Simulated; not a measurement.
# Mn2TaC3, PBE: a self-consistent calculation at fixed positions

Program: an electronic-structure code (development build), plane waves with its own PAW datasets. The cell is a known structure type with other elements put in, then strained and with its atoms displaced. It was generated, and needn't be a real material.

## Input

Lengths are in Å, energies in eV and positions fractional. Keys for the starting density, mixing and convergence are left out.

```yaml
crystal:
  lattice:
    - [2.585277, 4.710045, 0.017875]
    - [-2.788923, 4.827619, -0.0141]
    - [0.021501, 0.001466, 3.633102]
  atoms:
    - { symbol: Mn, position: [0.345019, 0.3262, 0.50035] }
    - { symbol: Mn, position: [0.66616, 0.679128, 0.504478] }
    - { symbol: Ta, position: [0.999725, 0.000916, 0.990673] }
    - { symbol: C, position: [0.494244, 0.49343, 0.004521] }
    - { symbol: C, position: [0.509081, 0.984067, 0.992998] }
    - { symbol: C, position: [0.995998, 0.497646, 0.016158] }
kpoints:
  mp_grid: { grid: [4, 4, 5], shift: [0.0, 0.5, 0.5] }
magnetization:
  spin_polarized: false
scf:
  occupations: { method: fermi_dirac }
  lower_state_search: "off"
hamiltonian:
  pseudopotentials: { kind: paw }
  xc: pbe
basis:
  ecutwfc: 420
```

## Result

- Free energy: -18469.9970 eV per cell, -3078.3328 eV per atom (its zero depends on the PAW datasets)
- Energy extrapolated to zero smearing: -18469.8019 eV per cell
- Valence electrons: 55
- k-points at the start of the run: 40
- Spin: not polarised

Electrons near each atom are the smooth valence density's integral over a sphere (radii in Å: Mn 1.40, Ta 1.40, C 1.06). The spheres may overlap, only waves up to 11 Å⁻¹ are summed, and the values aren't ionic charges.

| Atom | Electrons |
|---|---|
| Mn 1 | 14.06 |
| Mn 2 | 14.10 |
| Ta 3 | 10.52 |
| C 4 | 3.27 |
| C 5 | 3.30 |
| C 6 | 3.26 |

Long-wave Fourier components of the smooth valence density, as its integral over the cell times exp(-iG·r), in electrons:

| h k l | d, Å | Re | Im |
|---|---|---|---|
| 0 1 0 | 4.768 | -5.05 | 0.27 |
| 1 1 0 | 4.766 | -6.91 | 0.63 |
| 1 0 0 | 4.595 | -7.26 | 0.64 |
| 0 0 1 | 3.633 | -7.04 | 0.56 |
| 0 1 -1 | 2.904 | 13.2 | -0.71 |
| 1 1 1 | 2.891 | 14.7 | -0.35 |
| 1 1 -1 | 2.888 | 14.2 | -0.85 |
| 0 1 1 | 2.876 | 12.6 | 0.50 |
| 1 0 1 | 2.865 | 14.3 | -0.33 |
| 1 0 -1 | 2.835 | 14.6 | -0.21 |
| 1 2 0 | 2.788 | 23.4 | -1.87 |
| 1 -1 0 | 2.685 | 22.7 | -0.01 |
| 2 1 0 | 2.684 | 22.7 | -2.09 |
| 0 2 0 | 2.384 | -1.11 | 0.83 |

This state isn't known to be the ground state.
